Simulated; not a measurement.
# Os2Si2Lu, PBEsol +U: a self-consistent calculation at fixed positions

Program: an electronic-structure code (development build), plane waves with its own PAW datasets. The cell is a crystal's, with a point defect. It was generated, and needn't be a real material.

## Input

Lengths are in Å, energies in eV and positions fractional. Keys for the starting density, mixing and convergence are left out.

```yaml
crystal:
  lattice:
    - [-0.004384, 4.164428, 0.003304]
    - [4.159228, -0.004384, 0.000971]
    - [2.076294, 2.076183, -4.834557]
  atoms:
    - { symbol: Os, position: [0.732079, 0.211529, 0.513586], spin: 2, spin_axis: [0.70526, -0.69719, 0.12862] }
    - { symbol: Si, position: [0.223316, 0.721343, 0.518748] }
    - { symbol: Lu, position: [0.99596, 0.996701, 0.006675] }
    - { symbol: Si, position: [0.34719, 0.39358, 0.242273] }
    - { symbol: Os, position: [0.601658, 0.60981, 0.767145], spin: 2, spin_axis: [0.86891, 0.48942, -0.07387] }
kpoints:
  mp_grid: { grid: [5, 5, 4], shift: [0.0, 0.5, 0.0] }
magnetization:
  noncollinear: true
  spin_orbit: false
scf:
  occupations: { method: gaussian, width: 0.0305 }
hamiltonian:
  pseudopotentials: { kind: paw }
  xc: pbesol
  hubbard:
    projectors: all-electron-ortho-atomic
    sites: [{ species: Os, l: d, u_eff: 3.72 }]
basis:
  ecutwfc: 420
```

## Result

- Free energy: -38350.0462 eV per cell, -7670.0092 eV per atom (its zero depends on the PAW datasets)
- Energy extrapolated to zero smearing: -38350.0455 eV per cell
- Valence electrons: 65
- k-points at the start of the run: 100
- Spin: spinor wavefunctions
- Total spin moment of the cell: about (1.1, -0.6, 0.1) μB

Electrons near each atom are the smooth valence density's integral over a sphere (radii in Å: Os 1.40, Si 1.40, Lu 1.40). The spheres may overlap, only waves up to 11 Å⁻¹ are summed, and the values aren't ionic charges. The spin moments are the program's own, under a smooth weight round each atom that overlaps its neighbours', so an atom can show some of a neighbour's spin and they needn't add up to the total.

| Atom | Electrons | Spin moment (x, y, z), μB |
|---|---|---|
| Os 1 | 15.26 | 0.53, -0.29, 0.06 |
| Si 2 | 3.71 | 0.05, -0.03, 0.01 |
| Lu 3 | 22.83 | 0.01, -0.01, 0.00 |
| Si 4 | 3.96 | 0.03, -0.01, 0.00 |
| Os 5 | 15.52 | 0.25, -0.13, 0.03 |

Eigenvalues of the Hubbard occupation matrices (spin and orbital together):

- Os 1 5d: 0.36 0.64 0.64 0.70 0.74 0.77 0.79 0.80 0.85 0.85
- Os 5 5d: 0.56 0.67 0.68 0.71 0.73 0.74 0.76 0.80 0.82 0.84

Long-wave Fourier components of the smooth valence density, as its integral over the cell times exp(-iG·r), in electrons:

| h k l | d, Å | Re | Im |
|---|---|---|---|
| 0 0 1 | 4.837 | 7.52 | 10.7 |
| 1 0 0 | 3.827 | 8.33 | 15.1 |
| 1 0 1 | 3.823 | 10.4 | -17.0 |
| 0 1 0 | 3.822 | 11.6 | -2.72 |
| 0 1 1 | 3.820 | 8.44 | 2.42 |
| 1 -1 0 | 2.946 | 17.0 | 2.07 |
| 1 1 1 | 2.940 | 17.2 | -1.27 |
| 1 0 -1 | 2.551 | 20.9 | 0.39 |
| 0 1 -1 | 2.549 | 17.7 | 13.3 |
| 0 1 2 | 2.548 | 21.0 | -13.4 |
| 1 0 2 | 2.548 | 21.0 | 0.83 |
| 1 -1 -1 | 2.517 | 24.2 | -6.37 |
| 1 -1 1 | 2.515 | 23.6 | 4.65 |
| 1 1 0 | 2.514 | 24.4 | -3.18 |

This state isn't known to be the ground state.
